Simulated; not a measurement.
# PdBi, r2SCAN with spin-orbit coupling: a self-consistent calculation at fixed positions

Program: an electronic-structure code (development build), plane waves with its own PAW datasets. The cell is a known structure type with other elements put in, at an estimated volume. It was generated, and needn't be a real material.

## Input

Lengths are in Å, energies in eV and positions fractional. Keys for the starting density, mixing and convergence are left out.

```yaml
crystal:
  lattice:
    - [3.181223, 0.0, 0.0]
    - [0.0, 3.181223, 0.0]
    - [0.0, 0.0, 4.169675]
  atoms:
    - { symbol: Pd, position: [0.0, 0.0, 0.0] }
    - { symbol: Bi, position: [0.5, 0.5, 0.5] }
kpoints:
  mp_grid: { grid: [6, 6, 4], shift: [0.5, 0.5, 0.0] }
magnetization:
  noncollinear: true
  spin_orbit: true
scf:
  occupations: { method: fermi_dirac }
hamiltonian:
  pseudopotentials: { kind: paw_fr }
  xc: r2scan
basis:
  ecutwfc: 500
```

## Result

- Free energy: -19355.8267 eV per cell, -9677.9134 eV per atom (its zero depends on the PAW datasets)
- Energy extrapolated to zero smearing: -19355.8043 eV per cell
- Valence electrons: 33
- k-points at the start of the run: 18
- Spin: spinor wavefunctions, with every site's spin moment under 0.01 μB

Electrons near each atom are the smooth valence density's integral over a sphere (radii in Å: Pd 1.40, Bi 1.40). The spheres may overlap, only waves up to 11 Å⁻¹ are summed, and the values aren't ionic charges.

| Atom | Electrons |
|---|---|
| Pd 1 | 17.20 |
| Bi 2 | 12.89 |

Long-wave Fourier components of the smooth valence density, as its integral over the cell times exp(-iG·r), in electrons:

| h k l | d, Å | Re | Im |
|---|---|---|---|
| 0 0 1 | 4.170 | 3.85 | 0.00 |
| 0 1 0 | 3.181 | 3.82 | 0.00 |
| 1 0 0 | 3.181 | 3.82 | 0.00 |
| 0 1 1 | 2.529 | 16.4 | 0.00 |
| 0 1 -1 | 2.529 | 16.4 | 0.00 |
| 1 0 1 | 2.529 | 16.4 | 0.00 |
| 1 0 -1 | 2.529 | 16.4 | 0.00 |
| 1 1 0 | 2.249 | 14.1 | 0.00 |
| 1 -1 0 | 2.249 | 14.1 | 0.00 |
| 0 0 2 | 2.085 | 12.6 | 0.00 |
| 1 1 1 | 1.980 | 3.03 | 0.00 |
| 1 1 -1 | 1.980 | 3.03 | 0.00 |
| 1 -1 1 | 1.980 | 3.03 | 0.00 |
| 1 -1 -1 | 1.980 | 3.03 | 0.00 |

This state isn't known to be the ground state.
